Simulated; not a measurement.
# Se2Cd4Cl4O6, a composed functional: a self-consistent calculation at fixed positions

Program: an electronic-structure code (development build), plane waves with its own PAW datasets. The cell is a known structure type with other elements put in, at an estimated volume. It was generated, and needn't be a real material.

## Input

Lengths are in Å, energies in eV and positions fractional. Keys for the starting density, mixing and convergence are left out.

```yaml
crystal:
  lattice:
    - [6.297392, 0.0, 0.0]
    - [0.819904, 6.365098, 0.0]
    - [2.861552, 2.58378, 6.826985]
  atoms:
    - { symbol: Se, position: [0.22714, 0.23982, 0.75794] }
    - { symbol: Se, position: [0.77286, 0.76018, 0.24206] }
    - { symbol: Cd, position: [0.71739, 0.55894, 0.73304] }
    - { symbol: Cd, position: [0.28261, 0.44106, 0.26696] }
    - { symbol: Cd, position: [0.27495, 0.82169, 0.53835] }
    - { symbol: Cd, position: [0.72505, 0.17831, 0.46165] }
    - { symbol: Cl, position: [0.14839, 0.07679, 0.24609] }
    - { symbol: Cl, position: [0.85161, 0.92321, 0.75391] }
    - { symbol: Cl, position: [0.69513, 0.30414, 0.08531] }
    - { symbol: Cl, position: [0.30487, 0.69586, 0.91469] }
    - { symbol: O, position: [0.5112, 0.3359, 0.7027] }
    - { symbol: O, position: [0.4888, 0.6641, 0.2973] }
    - { symbol: O, position: [0.3342, 0.1641, 0.5339] }
    - { symbol: O, position: [0.6658, 0.8359, 0.4661] }
    - { symbol: O, position: [0.0931, 0.5028, 0.6465] }
    - { symbol: O, position: [0.9069, 0.4972, 0.3535] }
kpoints:
  mp_grid: { grid: [3, 3, 3], shift: [0.0, 0.0, 0.0] }
magnetization:
  spin_polarized: false
scf:
  occupations: { method: fermi_dirac }
  lower_state_search: "off"
hamiltonian:
  pseudopotentials: { kind: paw }
  xc: { exchange: slater, correlation: vwn5 }
basis:
  ecutwfc: 420
```

## Result

- Free energy: -50749.9817 eV per cell, -3171.8739 eV per atom (its zero depends on the PAW datasets)
- Energy extrapolated to zero smearing: -50749.9817 eV per cell
- Valence electrons: 176
- k-points at the start of the run: 14
- Spin: not polarised

Electrons near each atom are the smooth valence density's integral over a sphere (radii in Å: Se 1.40, Cd 1.40, Cl 1.28, O 0.95). The spheres may overlap, only waves up to 11 Å⁻¹ are summed, and the values aren't ionic charges.

| Atom | Electrons |
|---|---|
| Se 1 | 15.58 |
| Se 2 | 15.58 |
| Cd 3 | 18.71 |
| Cd 4 | 18.71 |
| Cd 5 | 18.72 |
| Cd 6 | 18.72 |
| Cl 7 | 6.19 |
| Cl 8 | 6.19 |
| Cl 9 | 6.19 |
| Cl 10 | 6.19 |
| O 11 | 5.62 |
| O 12 | 5.62 |
| O 13 | 5.63 |
| O 14 | 5.63 |
| O 15 | 5.62 |
| O 16 | 5.62 |

Long-wave Fourier components of the smooth valence density, as its integral over the cell times exp(-iG·r), in electrons:

| h k l | d, Å | Re | Im |
|---|---|---|---|
| 0 0 1 | 6.827 | -48.2 | 0.00 |
| 0 1 0 | 5.953 | -20.5 | 0.00 |
| 1 0 0 | 5.863 | -13.2 | 0.00 |
| 0 1 1 | 5.568 | -4.03 | 0.00 |
| 1 0 1 | 5.478 | 10.0 | 0.00 |
| 1 1 1 | 4.731 | 14.7 | 0.00 |
| 1 -1 0 | 4.198 | 13.9 | 0.00 |
| 1 1 0 | 4.157 | -5.08 | 0.00 |
| 0 1 -1 | 3.861 | -17.3 | 0.00 |
| 1 0 -1 | 3.841 | 1.95 | 0.00 |
| 1 1 2 | 3.666 | 36.8 | 0.00 |
| 1 -1 -1 | 3.580 | -3.91 | 0.00 |
| 1 -1 1 | 3.572 | 44.9 | 0.00 |
| 0 1 2 | 3.553 | 40.9 | 0.00 |

This state isn't known to be the ground state.
